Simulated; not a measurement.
# O2NaTl, a composed functional: a self-consistent calculation at fixed positions

Program: an electronic-structure code (development build), plane waves with its own PAW datasets. The cell is a slab in vacuum. It was generated, and needn't be a real material.

## Input

Lengths are in Å, energies in eV and positions fractional. Keys for the starting density, mixing and convergence are left out.

```yaml
crystal:
  lattice:
    - [3.455004, 0.0, 0.0]
    - [0.035302, -5.897328, 0.0]
    - [0.0, 0.0, 18.56358054]
  atoms:
    - { symbol: O, position: [0.243285, 0.71613, 0.4578858] }
    - { symbol: O, position: [0.625934, 0.181105, 0.47352346] }
    - { symbol: Na, position: [0.155509, 0.386773, 0.54106424] }
    - { symbol: Tl, position: [0.737334, 0.892864, 0.5421142] }
kpoints:
  mp_grid: { grid: [5, 3, 1], shift: [0.5, 0.5, 0.0] }
magnetization:
  spin_polarized: false
scf:
  occupations: { method: fermi_dirac }
  lower_state_search: "off"
hamiltonian:
  pseudopotentials: { kind: paw }
  xc: { exchange: { rpw86: 0.87, rpbe: 0.13 }, correlation: pbesol }
efield:
  axis: 3
  dipole_correction: true
basis:
  ecutwfc: 420
```

## Result

- Free energy: -14172.9236 eV per cell, -3543.2309 eV per atom (its zero depends on the PAW datasets)
- Energy extrapolated to zero smearing: -14172.7892 eV per cell
- Valence electrons: 34
- k-points at the start of the run: 8
- Spin: not polarised

Electrons near each atom are the smooth valence density's integral over a sphere (radii in Å: O 0.95, Na 1.40, Tl 1.40). The spheres may overlap, only waves up to 11 Å⁻¹ are summed, and the values aren't ionic charges.

| Atom | Electrons |
|---|---|
| O 1 | 5.25 |
| O 2 | 5.36 |
| Na 3 | 8.26 |
| Tl 4 | 11.21 |

Long-wave Fourier components of the smooth valence density, as its integral over the cell times exp(-iG·r), in electrons:

| h k l | d, Å | Re | Im |
|---|---|---|---|
| 0 0 1 | 18.564 | -32.5 | 2.87 |
| 0 0 2 | 9.282 | 28.4 | -5.17 |
| 0 0 3 | 6.188 | -22.3 | 6.57 |
| 0 1 0 | 5.897 | 3.52 | 1.85 |
| 0 1 1 | 5.620 | -3.20 | -0.97 |
| 0 1 -1 | 5.620 | -3.42 | -2.17 |
| 0 1 2 | 4.978 | 2.45 | -0.17 |
| 0 1 -2 | 4.978 | 3.04 | 1.77 |
| 0 0 4 | 4.641 | 15.4 | -7.02 |
| 0 1 3 | 4.269 | -1.44 | 1.19 |
| 0 1 -3 | 4.269 | -2.57 | -0.77 |
| 0 0 5 | 3.713 | -8.54 | 6.66 |
| 0 1 4 | 3.647 | 0.45 | -1.85 |
| 0 1 -4 | 3.647 | 2.18 | -0.57 |

This state isn't known to be the ground state.
